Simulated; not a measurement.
# F10As2, PBE: a self-consistent calculation at fixed positions

Program: an electronic-structure code (development build), plane waves with its own PAW datasets. The cell is strained, with displaced atoms. It was generated, and needn't be a real material.

## Input

Lengths are in Å, energies in eV and positions fractional. Keys for the starting density, mixing and convergence are left out.

```yaml
crystal:
  lattice:
    - [2.877632, 4.99286, -0.003191]
    - [-2.964738, 5.043151, 0.017475]
    - [-0.022968, 0.009165, 6.333631]
  atoms:
    - { symbol: F, position: [0.332738, 0.334276, 0.971482] }
    - { symbol: F, position: [0.676259, 0.651957, 0.486974] }
    - { symbol: F, position: [0.33835, 0.34185, 0.521797] }
    - { symbol: F, position: [0.673636, 0.662853, 0.017344] }
    - { symbol: F, position: [0.161589, 0.163202, 0.250737] }
    - { symbol: F, position: [0.834461, 0.336542, 0.750621] }
    - { symbol: F, position: [0.638575, 0.179511, 0.250853] }
    - { symbol: F, position: [0.823673, 0.837926, 0.755624] }
    - { symbol: F, position: [0.163389, 0.660879, 0.255589] }
    - { symbol: F, position: [0.329598, 0.840611, 0.749659] }
    - { symbol: As, position: [0.329114, 0.338386, 0.24598] }
    - { symbol: As, position: [0.671936, 0.662716, 0.752205] }
kpoints:
  mp_grid: { grid: [4, 4, 3], shift: [0.5, 0.5, 0.5] }
magnetization:
  spin_polarized: false
scf:
  occupations: { method: fermi_dirac }
  lower_state_search: "off"
hamiltonian:
  pseudopotentials: { kind: paw }
  xc: pbe
basis:
  ecutwfc: 420
```

## Result

- Free energy: -17791.8279 eV per cell, -1482.6523 eV per atom (its zero depends on the PAW datasets)
- Energy extrapolated to zero smearing: -17791.8279 eV per cell
- Valence electrons: 100
- k-points at the start of the run: 24
- Spin: not polarised

Electrons near each atom are the smooth valence density's integral over a sphere (radii in Å: F 0.96, As 1.40). The spheres may overlap, only waves up to 11 Å⁻¹ are summed, and the values aren't ionic charges.

| Atom | Electrons |
|---|---|
| F 1 | 6.74 |
| F 2 | 6.79 |
| F 3 | 6.75 |
| F 4 | 6.79 |
| F 5 | 6.72 |
| F 6 | 6.78 |
| F 7 | 6.91 |
| F 8 | 6.80 |
| F 9 | 6.79 |
| F 10 | 6.73 |
| As 11 | 17.99 |
| As 12 | 17.89 |

Long-wave Fourier components of the smooth valence density, as the integral over the cell of the density times exp(-iG·r), in electrons:

| h k l | d, Å | Re | Im |
|---|---|---|---|
| 0 0 1 | 6.333 | 0.37 | 0.89 |
| 0 1 0 | 5.087 | -20.5 | -0.65 |
| 1 1 0 | 5.017 | -19.1 | 0.31 |
| 1 0 0 | 5.011 | -18.4 | -0.01 |
| 0 1 1 | 3.981 | -26.5 | 0.52 |
| 0 1 -1 | 3.951 | 27.6 | -0.46 |
| 1 0 -1 | 3.939 | 27.9 | 0.14 |
| 1 1 1 | 3.938 | 26.5 | -0.34 |
| 1 1 -1 | 3.928 | -28.6 | 0.30 |
| 1 0 1 | 3.921 | -28.0 | 0.21 |
| 0 0 2 | 3.167 | -31.4 | 0.83 |
| 1 2 0 | 2.925 | 29.8 | -1.24 |
| 1 -1 0 | 2.921 | 29.9 | -2.19 |
| 2 1 0 | 2.881 | 29.8 | -3.45 |

This state isn't known to be the ground state.
